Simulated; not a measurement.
# CaI6Pd, a composed functional: a self-consistent calculation at fixed positions

Program: an electronic-structure code (development build), plane waves with its own PAW datasets. The cell is a known structure type with other elements put in, at an estimated volume. It was generated, and needn't be a real material.

## Input

Lengths are in Å, energies in eV and positions fractional. Keys for the starting density, mixing and convergence are left out.

```yaml
crystal:
  lattice:
    - [3.670244, 6.357046, 0.0]
    - [-3.670244, 6.357046, 0.0]
    - [-3.670244, 2.119011, 6.878461]
  atoms:
    - { symbol: Ca, position: [0.5, 0.0, 0.5] }
    - { symbol: I, position: [0.249, 0.846, 0.79] }
    - { symbol: I, position: [0.905, 0.459, 0.79] }
    - { symbol: I, position: [0.636, 0.115, 0.79] }
    - { symbol: I, position: [0.751, 0.154, 0.21] }
    - { symbol: I, position: [0.095, 0.541, 0.21] }
    - { symbol: I, position: [0.364, 0.885, 0.21] }
    - { symbol: Pd, position: [0.0, 0.0, 0.0] }
kpoints:
  mp_grid: { grid: [2, 2, 2], shift: [0, 0, 0] }
magnetization:
  spin_polarized: false
scf:
  occupations: { method: fermi_dirac }
hamiltonian:
  pseudopotentials: { kind: paw }
  xc:
    exchange: hjs_pbesol
    correlation: pbesol
    exx: { coeff: 0.179, omega: 0.216 }
basis:
  ecutwfc: 420
```

## Result

The hybrid ran on the mesh above. Its free energy and density were then corrected to a 3×4×3 mesh, by adding the change that a PBEsol run showed between the two meshes.

- Free energy: -53431.6447 eV per cell, -6678.9556 eV per atom (its zero depends on the PAW datasets)
- Valence electrons: 130
- k-points at the start of the run: 4
- Spin: not polarised

Electrons near each atom are the smooth valence density's integral over a sphere (radii in Å: Ca 1.40, I 1.40, Pd 1.40). The spheres may overlap, only waves up to 11 Å⁻¹ are summed, and the values aren't ionic charges.

| Atom | Electrons |
|---|---|
| Ca 1 | 8.33 |
| I 2 | 15.07 |
| I 3 | 15.07 |
| I 4 | 15.07 |
| I 5 | 15.07 |
| I 6 | 15.07 |
| I 7 | 15.07 |
| Pd 8 | 17.29 |

Long-wave Fourier components of the smooth valence density, as its integral over the cell times exp(-iG·r), in electrons:

| h k l | d, Å | Re | Im |
|---|---|---|---|
| 0 0 1 | 6.878 | 30.5 | 0.00 |
| 1 1 0 | 6.075 | 12.9 | 0.00 |
| 0 1 1 | 6.075 | 12.9 | 0.00 |
| 1 0 0 | 6.075 | 12.9 | 0.00 |
| 0 1 0 | 5.412 | 33.0 | 0.00 |
| 1 0 -1 | 5.412 | 33.0 | 0.00 |
| 1 1 1 | 5.412 | 33.0 | 0.00 |
| 1 1 -1 | 4.006 | 13.8 | 0.00 |
| 0 1 2 | 4.006 | 13.8 | 0.00 |
| 1 0 1 | 4.006 | 13.8 | 0.00 |
| 2 1 0 | 3.670 | -14.1 | 0.00 |
| 1 2 1 | 3.670 | -14.1 | 0.00 |
| 1 -1 -1 | 3.670 | -14.1 | 0.00 |
| 0 1 -1 | 3.462 | 6.45 | 0.00 |

This state isn't known to be the ground state.
